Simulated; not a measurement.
# Sr2Bi6Mg2, BLYP: a self-consistent calculation at fixed positions

Program: an electronic-structure code (development build), plane waves with its own PAW datasets. The cell is disordered. It was generated, and needn't be a real material.

## Input

Lengths are in Å, energies in eV and positions fractional. Keys for the starting density, mixing and convergence are left out.

```yaml
crystal:
  lattice:
    - [7.144517, -0.922022, -1.943539]
    - [0.724049, 6.23776, -1.162509]
    - [0.25626, -1.473453, 7.790588]
  atoms:
    - { symbol: Sr, position: [0.237373, 0.94012, 0.378931] }
    - { symbol: Sr, position: [0.793267, 0.363108, 0.56544] }
    - { symbol: Bi, position: [0.024722, 0.054529, 0.88064] }
    - { symbol: Bi, position: [0.790822, 0.969612, 0.131861] }
    - { symbol: Bi, position: [0.375458, 0.252135, 0.830082] }
    - { symbol: Bi, position: [0.094949, 0.404008, 0.292244] }
    - { symbol: Bi, position: [0.475645, 0.734924, 0.764151] }
    - { symbol: Bi, position: [0.828044, 0.81675, 0.468386] }
    - { symbol: Mg, position: [0.769563, 0.452612, 0.000243] }
    - { symbol: Mg, position: [0.492639, 0.496965, 0.242921] }
kpoints:
  mp_grid: { grid: [3, 3, 3], shift: [0.0, 0.0, 0.0] }
magnetization:
  spin_polarized: false
scf:
  occupations: { method: gaussian, width: 0.0328 }
  lower_state_search: "off"
hamiltonian:
  pseudopotentials: { kind: paw }
  xc: blyp
basis:
  ecutwfc: 420
```

## Result

- Free energy: -85519.8660 eV per cell, -8551.9866 eV per atom (its zero depends on the PAW datasets)
- Energy extrapolated to zero smearing: -85519.8647 eV per cell
- Valence electrons: 130
- k-points at the start of the run: 14
- Spin: not polarised

Electrons near each atom are the smooth valence density's integral over a sphere (radii in Å: Sr 1.40, Bi 1.40, Mg 1.40). The spheres may overlap, only waves up to 11 Å⁻¹ are summed, and the values aren't ionic charges.

| Atom | Electrons |
|---|---|
| Sr 1 | 8.03 |
| Sr 2 | 8.06 |
| Bi 3 | 12.89 |
| Bi 4 | 12.92 |
| Bi 5 | 12.91 |
| Bi 6 | 12.96 |
| Bi 7 | 12.81 |
| Bi 8 | 12.96 |
| Mg 9 | 8.86 |
| Mg 10 | 8.84 |

Long-wave Fourier components of the smooth valence density, as its integral over the cell times exp(-iG·r), in electrons:

| h k l | d, Å | Re | Im |
|---|---|---|---|
| 1 0 0 | 7.302 | 6.01 | 12.1 |
| 0 0 1 | 7.258 | 5.59 | -2.89 |
| 0 1 0 | 5.962 | 2.22 | -3.41 |
| 1 0 -1 | 5.765 | -10.8 | 16.7 |
| 0 1 -1 | 5.715 | 2.24 | -23.3 |
| 1 1 -1 | 4.791 | -5.96 | -6.16 |
| 1 -1 0 | 4.712 | 27.4 | 8.64 |
| 1 0 1 | 4.694 | 2.20 | -13.0 |
| 1 1 0 | 4.530 | 3.89 | -7.37 |
| 1 -1 1 | 4.257 | 16.8 | 5.16 |
| 0 1 1 | 3.965 | 5.40 | -4.67 |
| 0 1 -2 | 3.751 | 3.76 | -2.23 |
| 1 -1 -1 | 3.704 | 0.02 | 0.43 |
| 2 0 0 | 3.651 | -2.22 | 17.7 |

This state isn't known to be the ground state.
